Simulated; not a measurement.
# Cs3GaF6, r2SCAN: a self-consistent calculation at fixed positions

Program: an electronic-structure code (development build), plane waves with its own PAW datasets. The cell matches entry 7713196 of the Crystallography Open Database, at 0.997 times its volume per atom.

## Input

Lengths are in Å, energies in eV and positions fractional. Keys for the starting density, mixing and convergence are left out.

```yaml
crystal:
  lattice:
    - [0.0, 4.718672, 4.718672]
    - [4.718672, 0.0, 4.718672]
    - [4.718672, 4.718672, 0.0]
  atoms:
    - { symbol: Cs, position: [0.75, 0.75, 0.75] }
    - { symbol: Cs, position: [0.25, 0.25, 0.25] }
    - { symbol: Cs, position: [0.0, 0.0, 0.0] }
    - { symbol: Ga, position: [0.5, 0.5, 0.5] }
    - { symbol: F, position: [0.2965, 0.7035, 0.7035] }
    - { symbol: F, position: [0.7035, 0.2965, 0.7035] }
    - { symbol: F, position: [0.7035, 0.2965, 0.2965] }
    - { symbol: F, position: [0.2965, 0.7035, 0.2965] }
    - { symbol: F, position: [0.7035, 0.7035, 0.2965] }
    - { symbol: F, position: [0.2965, 0.2965, 0.7035] }
kpoints:
  mp_grid: { grid: [4, 4, 4], shift: [0.0, 0.0, 0.0] }
magnetization:
  spin_polarized: false
scf:
  occupations: { method: cold, width: 0.0186 }
  lower_state_search: "off"
hamiltonian:
  pseudopotentials: { kind: paw }
  xc: r2scan
basis:
  ecutwfc: 500
```

## Result

- Free energy: -25719.5284 eV per cell, -2571.9528 eV per atom (its zero depends on the PAW datasets)
- Energy extrapolated to zero smearing: -25719.5284 eV per cell
- Valence electrons: 82
- k-points at the start of the run: 8
- Spin: not polarised

Electrons near each atom are the smooth valence density's integral over a sphere (radii in Å: Cs 1.40, Ga 1.40, F 0.96). The spheres may overlap, only waves up to 11 Å⁻¹ are summed, and the values aren't ionic charges.

| Atom | Electrons |
|---|---|
| Cs 1 | 6.68 |
| Cs 2 | 6.68 |
| Cs 3 | 6.76 |
| Ga 4 | 13.01 |
| F 5 | 6.74 |
| F 6 | 6.74 |
| F 7 | 6.74 |
| F 8 | 6.74 |
| F 9 | 6.74 |
| F 10 | 6.74 |

Long-wave Fourier components of the smooth valence density, as its integral over the cell times exp(-iG·r), in electrons:

| h k l | d, Å | Re | Im |
|---|---|---|---|
| 0 0 1 | 5.449 | -16.4 | 0.00 |
| 0 1 0 | 5.449 | -16.4 | 0.00 |
| 1 0 0 | 5.449 | -16.4 | 0.00 |
| 1 1 1 | 5.449 | -16.4 | 0.00 |
| 0 1 1 | 4.719 | 20.4 | 0.00 |
| 1 0 1 | 4.719 | 20.4 | 0.00 |
| 1 1 0 | 4.719 | 20.4 | 0.00 |
| 1 2 1 | 3.337 | 12.4 | 0.00 |
| 2 1 1 | 3.337 | 12.4 | 0.00 |
| 0 1 -1 | 3.337 | 12.4 | 0.00 |
| 1 0 -1 | 3.337 | 12.4 | 0.00 |
| 1 1 2 | 3.337 | 12.4 | 0.00 |
| 1 -1 0 | 3.337 | 12.4 | 0.00 |
| 0 1 2 | 2.845 | -3.90 | 0.00 |

This state isn't known to be the ground state.
